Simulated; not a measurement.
# Bi4Cu4O12, PBE +U: a self-consistent calculation at fixed positions

Program: an electronic-structure code (development build), plane waves with its own PAW datasets. The cell is a known structure type with other elements put in, at an estimated volume. It was generated, and needn't be a real material.

## Input

Lengths are in Å, energies in eV and positions fractional. Keys for the starting density, mixing and convergence are left out.

```yaml
crystal:
  lattice:
    - [0.0, 9.84162504, 0.0]
    - [-2.84103876, 1.64027453, 4.71561912]
    - [2.84103876, 1.64027453, 4.71561912]
  atoms:
    - { symbol: Bi, position: [0.0, 0.0, 0.0], spin: 0.0 }
    - { symbol: Bi, position: [0.5, 0.5, 0.5], spin: 0.0 }
    - { symbol: Bi, position: [0.25, 0.25, 0.25], spin: 0.0 }
    - { symbol: Bi, position: [0.75, 0.75, 0.75], spin: 0.0 }
    - { symbol: Cu, position: [0.38882, 0.83354, 0.83354], spin: 1.0 }
    - { symbol: Cu, position: [0.88882, 0.33354, 0.33354], spin: 1.0 }
    - { symbol: Cu, position: [0.13882, 0.58354, 0.58354], spin: -1.0 }
    - { symbol: Cu, position: [0.63882, 0.08354, 0.08354], spin: -1.0 }
    - { symbol: O, position: [0.03123, 0.49101, 0.37201], spin: 0.0 }
    - { symbol: O, position: [0.53123, 0.99101, 0.87201], spin: 0.0 }
    - { symbol: O, position: [0.23888, 0.16436, 0.69866], spin: 0.0 }
    - { symbol: O, position: [0.73888, 0.66436, 0.19866], spin: 0.0 }
    - { symbol: O, position: [0.29838, 0.63916, 0.22386], spin: 0.0 }
    - { symbol: O, position: [0.79838, 0.13916, 0.72386], spin: 0.0 }
    - { symbol: O, position: [0.04838, 0.97386, 0.38916], spin: 0.0 }
    - { symbol: O, position: [0.54838, 0.47386, 0.88916], spin: 0.0 }
    - { symbol: O, position: [0.28123, 0.62201, 0.74101], spin: 0.0 }
    - { symbol: O, position: [0.78123, 0.12201, 0.24101], spin: 0.0 }
    - { symbol: O, position: [0.48888, 0.94866, 0.41436], spin: 0.0 }
    - { symbol: O, position: [0.98888, 0.44866, 0.91436], spin: 0.0 }
kpoints:
  mp_grid: { grid: [2, 4, 4], shift: [0.5, 0.5, 0.5] }
magnetization:
  spin_polarized: true
scf:
  occupations: { method: fermi_dirac }
hamiltonian:
  pseudopotentials: { kind: paw }
  xc: pbe
  hubbard:
    projectors: all-electron-ortho-atomic
    sites: [{ species: Cu, l: d, u_eff: 4.86 }]
basis:
  ecutwfc: 420
```

## Result

- Free energy: -82875.7430 eV per cell, -4143.7871 eV per atom (its zero depends on the PAW datasets)
- Energy extrapolated to zero smearing: -82875.6374 eV per cell
- Valence electrons: 208
- k-points at the start of the run: 16
- Spin: collinear

Electrons near each atom are the smooth valence density's integral over a sphere (radii in Å: Bi 1.40, Cu 1.40, O 0.95). The spheres may overlap, only waves up to 11 Å⁻¹ are summed, and the values aren't ionic charges. The spin moments are the program's own, from other spheres that don't overlap.

| Atom | Electrons | Spin moment, μB |
|---|---|---|
| Bi 1 | 12.53 | 0.00 |
| Bi 2 | 12.53 | 0.00 |
| Bi 3 | 12.53 | 0.00 |
| Bi 4 | 12.53 | 0.00 |
| Cu 5 | 18.84 | 0.54 |
| Cu 6 | 18.84 | 0.54 |
| Cu 7 | 18.84 | -0.54 |
| Cu 8 | 18.84 | -0.54 |
| O 9 | 5.55 | 0.05 |
| O 10 | 5.55 | 0.05 |
| O 11 | 5.55 | 0.05 |
| O 12 | 5.55 | 0.05 |
| O 13 | 5.55 | 0.06 |
| O 14 | 5.55 | 0.06 |
| O 15 | 5.55 | -0.06 |
| O 16 | 5.55 | -0.06 |
| O 17 | 5.55 | -0.05 |
| O 18 | 5.55 | -0.05 |
| O 19 | 5.55 | -0.05 |
| O 20 | 5.55 | -0.05 |

Long-wave Fourier components of the smooth valence density, as its integral over the cell times exp(-iG·r), in electrons:

| h k l | d, Å | Re | Im |
|---|---|---|---|
| 1 0 -1 | 4.040 | -32.9 | 34.9 |
| 1 -1 0 | 4.040 | -32.9 | 34.9 |
| 2 1 1 | 4.040 | -32.9 | -34.9 |
| 1 1 2 | 2.872 | 63.9 | 24.1 |
| 1 2 1 | 2.872 | 63.9 | 24.1 |
| 2 -1 -1 | 2.872 | 63.9 | -24.1 |
| 0 1 -1 | 2.841 | 66.7 | 0.00 |
| 3 0 1 | 2.841 | 66.7 | 0.00 |
| 3 1 0 | 2.841 | 66.7 | 0.00 |
| 0 0 2 | 2.433 | -16.1 | 13.7 |
| 0 2 0 | 2.433 | 16.1 | -13.7 |
| 3 1 2 | 2.433 | 16.1 | -13.7 |
| 3 2 1 | 2.433 | -16.1 | 13.7 |
| 3 0 -1 | 2.433 | 16.1 | 13.7 |

This state isn't known to be the ground state.
